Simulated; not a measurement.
# Tb2Cr2O8, PBE: a self-consistent calculation at fixed positions

Program: an electronic-structure code (development build), plane waves with its own PAW datasets. The cell matches entry 1008092 of the Crystallography Open Database, at 0.975 times its volume per atom.

## Input

Lengths are in Å, energies in eV and positions fractional. Keys for the starting density, mixing and convergence are left out.

```yaml
crystal:
  lattice:
    - [-3.552897, 3.552897, 3.114115]
    - [3.552897, -3.552897, 3.114115]
    - [3.552897, 3.552897, -3.114115]
  atoms:
    - { symbol: Tb, position: [0.0, 0.0, 0.0] }
    - { symbol: Tb, position: [0.75, 0.25, 0.5] }
    - { symbol: Cr, position: [0.5, 0.5, 0.0] }
    - { symbol: Cr, position: [0.25, 0.75, 0.5] }
    - { symbol: O, position: [0.508, 0.327, 0.181] }
    - { symbol: O, position: [0.077, 0.396, 0.319] }
    - { symbol: O, position: [0.146, 0.327, 0.819] }
    - { symbol: O, position: [0.077, 0.758, 0.681] }
    - { symbol: O, position: [0.242, 0.923, 0.319] }
    - { symbol: O, position: [0.673, 0.492, 0.819] }
    - { symbol: O, position: [0.604, 0.923, 0.681] }
    - { symbol: O, position: [0.673, 0.854, 0.181] }
kpoints:
  mp_grid: { grid: [4, 4, 4], shift: [0.5, 0.5, 0.5] }
magnetization:
  spin_polarized: false
scf:
  occupations: { method: fermi_dirac }
  lower_state_search: "off"
hamiltonian:
  pseudopotentials: { kind: paw }
  xc: pbe
basis:
  ecutwfc: 420
```

## Result

- Free energy: -31182.8976 eV per cell, -2598.5748 eV per atom (its zero depends on the PAW datasets)
- Energy extrapolated to zero smearing: -31182.0743 eV per cell
- Valence electrons: 114
- k-points at the start of the run: 11
- Spin: not polarised

Electrons near each atom are the smooth valence density's integral over a sphere (radii in Å: Tb 1.40, Cr 1.40, O 0.95). The spheres may overlap, only waves up to 11 Å⁻¹ are summed, and the values aren't ionic charges.

| Atom | Electrons |
|---|---|
| Tb 1 | 16.94 |
| Tb 2 | 16.94 |
| Cr 3 | 16.42 |
| Cr 4 | 16.42 |
| O 5 | 5.73 |
| O 6 | 5.73 |
| O 7 | 5.73 |
| O 8 | 5.73 |
| O 9 | 5.73 |
| O 10 | 5.73 |
| O 11 | 5.73 |
| O 12 | 5.73 |

Long-wave Fourier components of the smooth valence density, as its integral over the cell times exp(-iG·r), in electrons:

| h k l | d, Å | Re | Im |
|---|---|---|---|
| 1 0 -1 | 4.684 | 1.97 | -1.97 |
| 0 1 0 | 4.684 | 1.97 | -1.97 |
| 0 1 -1 | 4.684 | 1.97 | 1.97 |
| 1 0 0 | 4.684 | 1.97 | 1.97 |
| 1 -1 1 | 3.553 | 53.1 | 0.00 |
| 1 -1 -1 | 3.553 | 53.1 | 0.00 |
| 0 1 1 | 2.831 | -4.93 | -4.93 |
| 0 1 -2 | 2.831 | -4.93 | 4.93 |
| 1 0 1 | 2.831 | -4.93 | 4.93 |
| 1 0 -2 | 2.831 | -4.93 | -4.93 |
| 1 -2 0 | 2.831 | -4.93 | 4.93 |
| 1 -2 1 | 2.831 | -4.93 | -4.93 |
| 2 -1 0 | 2.831 | -4.93 | 4.93 |
| 2 -1 -1 | 2.831 | -4.93 | -4.93 |

This state isn't known to be the ground state.
